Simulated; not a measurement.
# Se4Li2Nb2, HSE06: a self-consistent calculation at fixed positions

Program: an electronic-structure code (development build), plane waves with its own PAW datasets. The cell is a known structure type with other elements put in, then strained and with its atoms displaced. It was generated, and needn't be a real material.

## Input

Lengths are in Å, energies in eV and positions fractional. Keys for the starting density, mixing and convergence are left out.

```yaml
crystal:
  lattice:
    - [1.82564, 3.128453, -0.068957]
    - [-1.751394, 3.085587, 0.027697]
    - [-0.37431, -0.092253, 13.375187]
  atoms:
    - { symbol: Se, position: [0.30786, 0.296666, 0.13431] }
    - { symbol: Se, position: [0.677764, 0.655031, 0.629668] }
    - { symbol: Se, position: [0.303476, 0.397682, 0.364653] }
    - { symbol: Se, position: [0.670518, 0.653237, 0.858257] }
    - { symbol: Li, position: [0.973863, 0.057855, 0.00556] }
    - { symbol: Li, position: [0.080238, 0.956171, 0.495855] }
    - { symbol: Nb, position: [0.056212, 0.977265, 0.252572] }
    - { symbol: Nb, position: [0.044259, 0.997087, 0.756572] }
kpoints:
  mp_grid: { grid: [4, 4, 1], shift: [0, 0, 0] }
magnetization:
  spin_polarized: false
scf:
  occupations: { method: methfessel_paxton, width: 0.0375 }
hamiltonian:
  pseudopotentials: { kind: paw }
  xc: hse06
basis:
  ecutwfc: 420
```

## Result

The hybrid ran on the mesh above. Its free energy and density were then corrected to a 6×6×2 mesh, by adding the change that a PBE run showed between the two meshes.

- Free energy: -31407.5409 eV per cell, -3925.9426 eV per atom (its zero depends on the PAW datasets)
- Valence electrons: 96
- k-points at the start of the run: 10
- Spin: not polarised

Electrons near each atom are the smooth valence density's integral over a sphere (radii in Å: Se 1.40, Li 1.40, Nb 1.40). The spheres may overlap, only waves up to 11 Å⁻¹ are summed, and the values aren't ionic charges.

| Atom | Electrons |
|---|---|
| Se 1 | 15.32 |
| Se 2 | 15.19 |
| Se 3 | 15.43 |
| Se 4 | 15.48 |
| Li 5 | 2.67 |
| Li 6 | 2.71 |
| Nb 7 | 11.53 |
| Nb 8 | 11.48 |

Long-wave Fourier components of the smooth valence density, as its integral over the cell times exp(-iG·r), in electrons:

| h k l | d, Å | Re | Im |
|---|---|---|---|
| 0 0 1 | 13.359 | -0.51 | -0.06 |
| 0 0 2 | 6.680 | -24.6 | 0.90 |
| 0 0 3 | 4.453 | -2.22 | -0.76 |
| 0 0 4 | 3.340 | -26.1 | -5.47 |
| 1 0 0 | 3.128 | -1.03 | -6.15 |
| 1 1 0 | 3.106 | -5.46 | -6.29 |
| 1 0 -1 | 3.083 | 31.2 | 2.46 |
| 0 1 0 | 3.066 | -7.34 | 1.97 |
| 1 1 -1 | 3.034 | -30.5 | -3.18 |
| 1 1 1 | 3.017 | 24.9 | -1.09 |
| 0 1 1 | 3.015 | -21.4 | -4.81 |
| 1 0 1 | 3.010 | -30.3 | -1.41 |
| 0 1 -1 | 2.962 | 29.2 | -3.92 |
| 1 0 -2 | 2.894 | -7.48 | 2.80 |

This state isn't known to be the ground state.
